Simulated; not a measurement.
# Se4Nd2Rb2, PBE +U: a self-consistent calculation at fixed positions

Program: an electronic-structure code (development build), plane waves with its own PAW datasets. The cell matches entry 4318772 of the Crystallography Open Database, at 1.010 times its volume per atom.

## Input

Lengths are in Å, energies in eV and positions fractional. Keys for the starting density, mixing and convergence are left out.

```yaml
crystal:
  lattice:
    - [2.16869991, 1.252098, 7.9160983]
    - [-4.33739982, 2.50419599, 15.8321966]
    - [0.0, -2.50419599, 7.9160983]
  atoms:
    - { symbol: Se, position: [0.23382, 0.11691, 0.23382] }
    - { symbol: Se, position: [0.23382, 0.61691, 0.23382] }
    - { symbol: Se, position: [0.76618, 0.38309, 0.76618] }
    - { symbol: Se, position: [0.76618, 0.88309, 0.76618] }
    - { symbol: Nd, position: [0.5, 0.25, 0.5], spin: 3.0 }
    - { symbol: Nd, position: [0.5, 0.75, 0.5], spin: -3.0 }
    - { symbol: Rb, position: [0.0, 0.0, 0.0] }
    - { symbol: Rb, position: [0.0, 0.5, 0.0] }
kpoints:
  mp_grid: { grid: [5, 3, 5], shift: [0.5, 0.5, 0.5] }
magnetization:
  spin_polarized: true
scf:
  occupations: { method: fermi_dirac }
hamiltonian:
  pseudopotentials: { kind: paw }
  xc: pbe
  hubbard:
    projectors: all-electron-ortho-atomic
    sites: [{ species: Nd, l: f, u_eff: 6.32 }]
basis:
  ecutwfc: 420
```

## Result

- Free energy: -43085.4770 eV per cell, -5385.6846 eV per atom (its zero depends on the PAW datasets)
- Energy extrapolated to zero smearing: -43085.4770 eV per cell
- Valence electrons: 110
- k-points at the start of the run: 38 (the crystal's symmetry wasn't imposed)
- Spin: collinear
- Total spin moment of the cell: about 0.0 μB

Electrons near each atom are the smooth valence density's integral over a sphere (radii in Å: Se 1.40, Nd 1.40, Rb 1.40). The spheres may overlap, only waves up to 11 Å⁻¹ are summed, and the values aren't ionic charges. The spin moments are the program's own, from other spheres that don't overlap.

| Atom | Electrons | Spin moment, μB |
|---|---|---|
| Se 1 | 15.10 | -0.01 |
| Se 2 | 15.10 | 0.01 |
| Se 3 | 15.10 | -0.01 |
| Se 4 | 15.10 | 0.01 |
| Nd 5 | 11.36 | 3.00 |
| Nd 6 | 11.36 | -3.00 |
| Rb 7 | 7.46 | 0.00 |
| Rb 8 | 7.46 | 0.00 |

Long-wave Fourier components of the smooth valence density, as its integral over the cell times exp(-iG·r), in electrons:

| h k l | d, Å | Re | Im |
|---|---|---|---|
| 1 2 1 | 7.916 | -27.0 | 0.00 |
| 2 4 2 | 3.958 | -13.7 | 0.00 |
| 1 0 0 | 3.710 | -0.59 | 0.00 |
| 0 2 0 | 3.710 | -0.59 | 0.00 |
| 0 0 1 | 3.710 | -0.59 | 0.00 |
| 0 2 1 | 3.581 | -21.8 | 0.00 |
| 1 0 1 | 3.581 | -21.8 | 0.00 |
| 1 2 0 | 3.581 | -21.8 | 0.00 |
| 2 2 1 | 3.174 | 64.6 | 0.00 |
| 1 4 1 | 3.174 | 64.6 | 0.00 |
| 1 2 2 | 3.174 | 64.6 | 0.00 |
| 1 4 2 | 2.946 | 16.5 | 0.00 |
| 2 2 2 | 2.946 | 16.5 | 0.00 |
| 2 4 1 | 2.946 | 16.5 | 0.00 |

This state isn't known to be the ground state. An open f shell has many self-consistent states, and a run often ends in a higher one.
